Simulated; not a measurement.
# NbSi2, a composed functional: a self-consistent calculation at fixed positions

Program: an electronic-structure code (development build), plane waves with its own PAW datasets. The cell is a known structure type with other elements put in, at an estimated volume. It was generated, and needn't be a real material.

## Input

Lengths are in Å, energies in eV and positions fractional. Keys for the starting density, mixing and convergence are left out.

```yaml
crystal:
  lattice:
    - [0.0, 3.280416, 0.0]
    - [3.280416, 0.0, 0.0]
    - [1.640208, 1.640208, -4.406824]
  atoms:
    - { symbol: Nb, position: [0.0, 0.0, 0.0] }
    - { symbol: Si, position: [0.333, 0.333, 0.334] }
    - { symbol: Si, position: [0.667, 0.667, 0.666] }
kpoints:
  mp_grid: { grid: [4, 4, 3], shift: [0, 0, 0] }
magnetization:
  spin_polarized: false
scf:
  occupations: { method: fermi_dirac }
hamiltonian:
  pseudopotentials: { kind: paw }
  xc:
    exchange: hjs_pbesol
    correlation: pbesol
    exx: { coeff: 0.294, omega: 0.297 }
basis:
  ecutwfc: 420
```

## Result

The hybrid ran on the mesh above. Its free energy and density were then corrected to a 6×6×4 mesh, by adding the change that a PBEsol run showed between the two meshes.

- Free energy: -5771.5846 eV per cell, -1923.8615 eV per atom (its zero depends on the PAW datasets)
- Valence electrons: 21
- k-points at the start of the run: 17
- Spin: not polarised

Electrons near each atom are the smooth valence density's integral over a sphere (radii in Å: Nb 1.40, Si 1.40). The spheres may overlap, only waves up to 11 Å⁻¹ are summed, and the values aren't ionic charges.

| Atom | Electrons |
|---|---|
| Nb 1 | 11.37 |
| Si 2 | 3.40 |
| Si 3 | 3.40 |

Long-wave Fourier components of the smooth valence density, as its integral over the cell times exp(-iG·r), in electrons:

| h k l | d, Å | Re | Im |
|---|---|---|---|
| 0 0 1 | 4.407 | 7.18 | 0.00 |
| 0 1 0 | 3.074 | 5.81 | 0.00 |
| 0 1 1 | 3.074 | 5.80 | 0.00 |
| 1 0 0 | 3.074 | 5.81 | 0.00 |
| 1 0 1 | 3.074 | 5.80 | 0.00 |
| 1 1 1 | 2.320 | 5.26 | 0.00 |
| 1 -1 0 | 2.320 | 5.27 | 0.00 |
| 0 0 2 | 2.203 | 4.11 | 0.00 |
| 0 1 -1 | 2.188 | 4.60 | 0.00 |
| 1 0 -1 | 2.188 | 4.60 | 0.00 |
| 0 1 2 | 2.188 | 4.60 | 0.00 |
| 1 0 2 | 2.188 | 4.60 | 0.00 |
| 1 1 0 | 2.053 | 3.75 | 0.00 |
| 1 1 2 | 2.053 | 3.75 | 0.00 |

This state isn't known to be the ground state.
